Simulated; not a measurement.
# Cr2AlGa2, PBE: a self-consistent calculation at fixed positions

Program: an electronic-structure code (development build), plane waves with its own PAW datasets. The cell is a known structure type with other elements put in, at an estimated volume. It was generated, and needn't be a real material.

## Input

Lengths are in Å, energies in eV and positions fractional. Keys for the starting density, mixing and convergence are left out.

```yaml
crystal:
  lattice:
    - [3.371426, 0.0, 0.0]
    - [1.685713, -6.342328, 0.0]
    - [0.0, 0.0, -3.40609]
  atoms:
    - { symbol: Cr, position: [0.14686, 0.70628, 0.0] }
    - { symbol: Cr, position: [0.85314, 0.29372, 0.0] }
    - { symbol: Al, position: [0.5, 0.0, 0.5] }
    - { symbol: Ga, position: [0.29401, 0.41198, 0.5] }
    - { symbol: Ga, position: [0.70599, 0.58802, 0.5] }
kpoints:
  mp_grid: { grid: [6, 3, 5], shift: [0.0, 0.5, 0.0] }
magnetization:
  spin_polarized: false
scf:
  occupations: { method: cold, width: 0.0232 }
  lower_state_search: "off"
hamiltonian:
  pseudopotentials: { kind: paw }
  xc: pbe
basis:
  ecutwfc: 420
```

## Result

- Free energy: -14854.8275 eV per cell, -2970.9655 eV per atom (its zero depends on the PAW datasets)
- Energy extrapolated to zero smearing: -14854.8277 eV per cell
- Valence electrons: 57
- k-points at the start of the run: 30
- Spin: not polarised

Electrons near each atom are the smooth valence density's integral over a sphere (radii in Å: Cr 1.40, Al 1.40, Ga 1.40). The spheres may overlap, only waves up to 11 Å⁻¹ are summed, and the values aren't ionic charges.

| Atom | Electrons |
|---|---|
| Cr 1 | 13.49 |
| Cr 2 | 13.49 |
| Al 3 | 1.89 |
| Ga 4 | 13.35 |
| Ga 5 | 13.35 |

Long-wave Fourier components of the smooth valence density, as its integral over the cell times exp(-iG·r), in electrons:

| h k l | d, Å | Re | Im |
|---|---|---|---|
| 0 1 0 | 6.342 | -24.9 | 0.00 |
| 0 0 1 | 3.406 | 0.14 | 0.00 |
| 1 0 0 | 3.258 | 6.09 | 0.00 |
| 1 1 0 | 3.258 | 6.09 | 0.00 |
| 0 2 0 | 3.171 | -7.55 | 0.00 |
| 0 1 1 | 3.001 | 9.91 | 0.00 |
| 0 1 -1 | 3.001 | 9.91 | 0.00 |
| 1 2 0 | 2.636 | -3.67 | 0.00 |
| 1 -1 0 | 2.636 | -3.66 | 0.00 |
| 1 0 1 | 2.354 | 13.5 | 0.00 |
| 1 0 -1 | 2.354 | 13.5 | 0.00 |
| 1 1 1 | 2.354 | 13.5 | 0.00 |
| 1 1 -1 | 2.354 | 13.5 | 0.00 |
| 0 2 1 | 2.321 | -19.9 | 0.00 |

This state isn't known to be the ground state.
